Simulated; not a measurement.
# Ge2Li2Al2, PBEsol with spin-orbit coupling: a self-consistent calculation at fixed positions

Program: an electronic-structure code (development build), plane waves with its own PAW datasets. The cell is strained, with displaced atoms. It was generated, and needn't be a real material.

## Input

Lengths are in Å, energies in eV and positions fractional. Keys for the starting density, mixing and convergence are left out.

```yaml
crystal:
  lattice:
    - [-3.018106, 0.019235, 3.191821]
    - [2.945627, -0.043656, 3.119342]
    - [-0.062892, 6.066601, -0.024421]
  atoms:
    - { symbol: Ge, position: [0.017644, 0.964987, 0.514214] }
    - { symbol: Ge, position: [0.516564, 0.554994, 0.017817] }
    - { symbol: Li, position: [0.996351, 0.523863, 0.701318] }
    - { symbol: Li, position: [0.490619, 0.016524, 0.255378] }
    - { symbol: Al, position: [0.003852, 0.486084, 0.247665] }
    - { symbol: Al, position: [0.514046, 0.974479, 0.777031] }
kpoints:
  mp_grid: { grid: [4, 4, 3], shift: [0.0, 0.0, 0.0] }
magnetization:
  noncollinear: true
  spin_orbit: true
scf:
  occupations: { method: fermi_dirac }
hamiltonian:
  pseudopotentials: { kind: paw_fr }
  xc: pbesol
basis:
  ecutwfc: 420
```

## Result

- Free energy: -9963.0884 eV per cell, -1660.5147 eV per atom (its zero depends on the PAW datasets)
- Energy extrapolated to zero smearing: -9963.0804 eV per cell
- Valence electrons: 40
- k-points at the start of the run: 26
- Spin: spinor wavefunctions, with every site's spin moment under 0.01 μB

Electrons near each atom are the smooth valence density's integral over a sphere (radii in Å: Ge 1.40, Li 1.40, Al 1.40). The spheres may overlap, only waves up to 11 Å⁻¹ are summed, and the values aren't ionic charges.

| Atom | Electrons |
|---|---|
| Ge 1 | 13.08 |
| Ge 2 | 13.14 |
| Li 3 | 2.90 |
| Li 4 | 2.82 |
| Al 5 | 1.97 |
| Al 6 | 2.00 |

Long-wave Fourier components of the smooth valence density, as the integral over the cell of the density times exp(-iG·r), in electrons:

| h k l | d, Å | Re | Im |
|---|---|---|---|
| 0 0 1 | 6.065 | -0.53 | -0.43 |
| 1 0 0 | 4.386 | 0.01 | -0.07 |
| 0 1 0 | 4.283 | 0.40 | 6.64 |
| 1 0 1 | 3.571 | -21.9 | 6.66 |
| 1 0 -1 | 3.538 | -21.7 | -2.11 |
| 0 1 -1 | 3.533 | -19.0 | 1.38 |
| 0 1 1 | 3.465 | -19.8 | 0.92 |
| 1 1 0 | 3.155 | 14.1 | -3.03 |
| 0 0 2 | 3.033 | 14.9 | -4.73 |
| 1 -1 0 | 2.981 | 14.1 | -1.29 |
| 1 1 -1 | 2.808 | 0.35 | -5.17 |
| 1 1 1 | 2.789 | -1.01 | -5.14 |
| 1 -1 1 | 2.698 | 1.23 | 5.13 |
| 1 -1 -1 | 2.653 | 0.29 | 5.29 |

This state isn't known to be the ground state.
